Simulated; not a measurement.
# Ru6Lu2B4, a composed functional: a self-consistent calculation at fixed positions

Program: an electronic-structure code (development build), plane waves with its own PAW datasets. The cell is a slab in vacuum. It was generated, and needn't be a real material.

## Input

Lengths are in Å, energies in eV and positions fractional. Keys for the starting density, mixing and convergence are left out.

```yaml
crystal:
  lattice:
    - [9.524124, 0.0, 0.0]
    - [-0.006002, 2.993834, 0.0]
    - [0.0, 0.0, 21.15061639]
  atoms:
    - { symbol: Ru, position: [0.879432, 0.512243, 0.47463989] }
    - { symbol: Ru, position: [0.387238, 0.448515, 0.5946218] }
    - { symbol: Ru, position: [0.118318, 0.456559, 0.40282064] }
    - { symbol: Ru, position: [0.630989, 0.480778, 0.53854071] }
    - { symbol: Ru, position: [0.629559, 0.502629, 0.40187954] }
    - { symbol: Ru, position: [0.130662, 0.453024, 0.53785053] }
    - { symbol: Lu, position: [0.382808, 0.968174, 0.45886626] }
    - { symbol: Lu, position: [0.898259, 0.976622, 0.5968949] }
    - { symbol: B, position: [0.700089, 0.965679, 0.46704398] }
    - { symbol: B, position: [0.223072, 0.987727, 0.59150823] }
    - { symbol: B, position: [0.032088, 0.042335, 0.46346083] }
    - { symbol: B, position: [0.546107, 0.004245, 0.59812046] }
kpoints:
  mp_grid: { grid: [2, 6, 1], shift: [0.0, 0.0, 0.0] }
magnetization:
  spin_polarized: false
scf:
  occupations: { method: fermi_dirac }
  lower_state_search: "off"
hamiltonian:
  pseudopotentials: { kind: paw }
  xc: { exchange: { rpbe: 0.14, b88: 0.86 }, correlation: lyp }
efield:
  axis: 3
  dipole_correction: true
basis:
  ecutwfc: 420
```

## Result

- Free energy: -65475.3829 eV per cell, -5456.2819 eV per atom (its zero depends on the PAW datasets)
- Energy extrapolated to zero smearing: -65475.2115 eV per cell
- Valence electrons: 158
- k-points at the start of the run: 8
- Spin: not polarised

Electrons near each atom are the smooth valence density's integral over a sphere (radii in Å: Ru 1.40, Lu 1.40, B 1.15). The spheres may overlap, only waves up to 11 Å⁻¹ are summed, and the values aren't ionic charges.

| Atom | Electrons |
|---|---|
| Ru 1 | 15.50 |
| Ru 2 | 15.45 |
| Ru 3 | 15.15 |
| Ru 4 | 15.48 |
| Ru 5 | 15.11 |
| Ru 6 | 15.50 |
| Lu 7 | 22.88 |
| Lu 8 | 22.94 |
| B 9 | 3.10 |
| B 10 | 3.04 |
| B 11 | 3.30 |
| B 12 | 3.00 |

Long-wave Fourier components of the smooth valence density, as its integral over the cell times exp(-iG·r), in electrons:

| h k l | d, Å | Re | Im |
|---|---|---|---|
| 0 0 1 | 21.151 | -140 | 5.51 |
| 0 0 2 | 10.575 | 94.2 | -8.23 |
| 1 0 0 | 9.524 | 1.33 | -0.38 |
| 1 0 1 | 8.684 | -3.72 | 5.69 |
| 1 0 -1 | 8.684 | 2.41 | -4.25 |
| 1 0 2 | 7.077 | 4.40 | -10.2 |
| 1 0 -2 | 7.077 | -6.55 | 7.11 |
| 0 0 3 | 7.050 | -37.6 | 6.71 |
| 1 0 3 | 5.667 | -3.72 | 12.4 |
| 1 0 -3 | 5.667 | 9.80 | -7.84 |
| 0 0 4 | 5.288 | -9.91 | -1.34 |
| 2 0 0 | 4.762 | 9.29 | 11.0 |
| 2 0 1 | 4.646 | -26.6 | -7.11 |
| 2 0 -1 | 4.646 | 11.2 | -13.2 |

This state isn't known to be the ground state.
